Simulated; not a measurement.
# S2KCr, PBE: a self-consistent calculation at fixed positions

Program: an electronic-structure code (development build), plane waves with its own PAW datasets. The cell matches entry 1538538 of the Crystallography Open Database, at 1.024 times its volume per atom.

## Input

Lengths are in Å, energies in eV and positions fractional. Keys for the starting density, mixing and convergence are left out.

```yaml
crystal:
  lattice:
    - [3.646292, 0.0, 0.0]
    - [-1.823146, 3.157781, 0.0]
    - [0.0, -2.105184, 7.108485]
  atoms:
    - { symbol: S, position: [0.276, 0.552, 0.828] }
    - { symbol: S, position: [0.724, 0.448, 0.172] }
    - { symbol: K, position: [0.5, 0.0, 0.5] }
    - { symbol: Cr, position: [0.0, 0.0, 0.0] }
kpoints:
  mp_grid: { grid: [6, 6, 3], shift: [0.0, 0.5, 0.5] }
magnetization:
  spin_polarized: false
scf:
  occupations: { method: cold, width: 0.1022 }
  lower_state_search: "off"
hamiltonian:
  pseudopotentials: { kind: paw }
  xc: pbe
basis:
  ecutwfc: 420
```

## Result

- Free energy: -6722.0330 eV per cell, -1680.5083 eV per atom (its zero depends on the PAW datasets)
- Energy extrapolated to zero smearing: -6722.0266 eV per cell
- Valence electrons: 35
- k-points at the start of the run: 33
- Spin: not polarised

Electrons near each atom are the smooth valence density's integral over a sphere (radii in Å: S 1.32, K 1.40, Cr 1.40). The spheres may overlap, only waves up to 11 Å⁻¹ are summed, and the values aren't ionic charges.

| Atom | Electrons |
|---|---|
| S 1 | 5.38 |
| S 2 | 5.38 |
| K 3 | 7.88 |
| Cr 4 | 13.35 |

Long-wave Fourier components of the smooth valence density, as its integral over the cell times exp(-iG·r), in electrons:

| h k l | d, Å | Re | Im |
|---|---|---|---|
| 0 0 1 | 7.109 | 9.96 | 0.00 |
| 0 0 2 | 3.554 | 12.1 | 0.00 |
| 0 1 -1 | 3.124 | 3.45 | 0.00 |
| 1 0 0 | 3.124 | 3.44 | 0.00 |
| 1 -1 0 | 3.124 | 3.44 | 0.00 |
| 0 1 0 | 3.028 | 9.39 | 0.00 |
| 1 0 -1 | 3.028 | 9.39 | 0.00 |
| 1 -1 1 | 3.028 | 9.39 | 0.00 |
| 0 1 -2 | 2.717 | 16.8 | 0.00 |
| 1 0 1 | 2.717 | 16.8 | 0.00 |
| 1 -1 -1 | 2.717 | 16.8 | 0.00 |
| 0 1 1 | 2.538 | 1.35 | 0.00 |
| 1 0 -2 | 2.538 | 1.34 | 0.00 |
| 1 -1 2 | 2.538 | 1.34 | 0.00 |

This state isn't known to be the ground state.
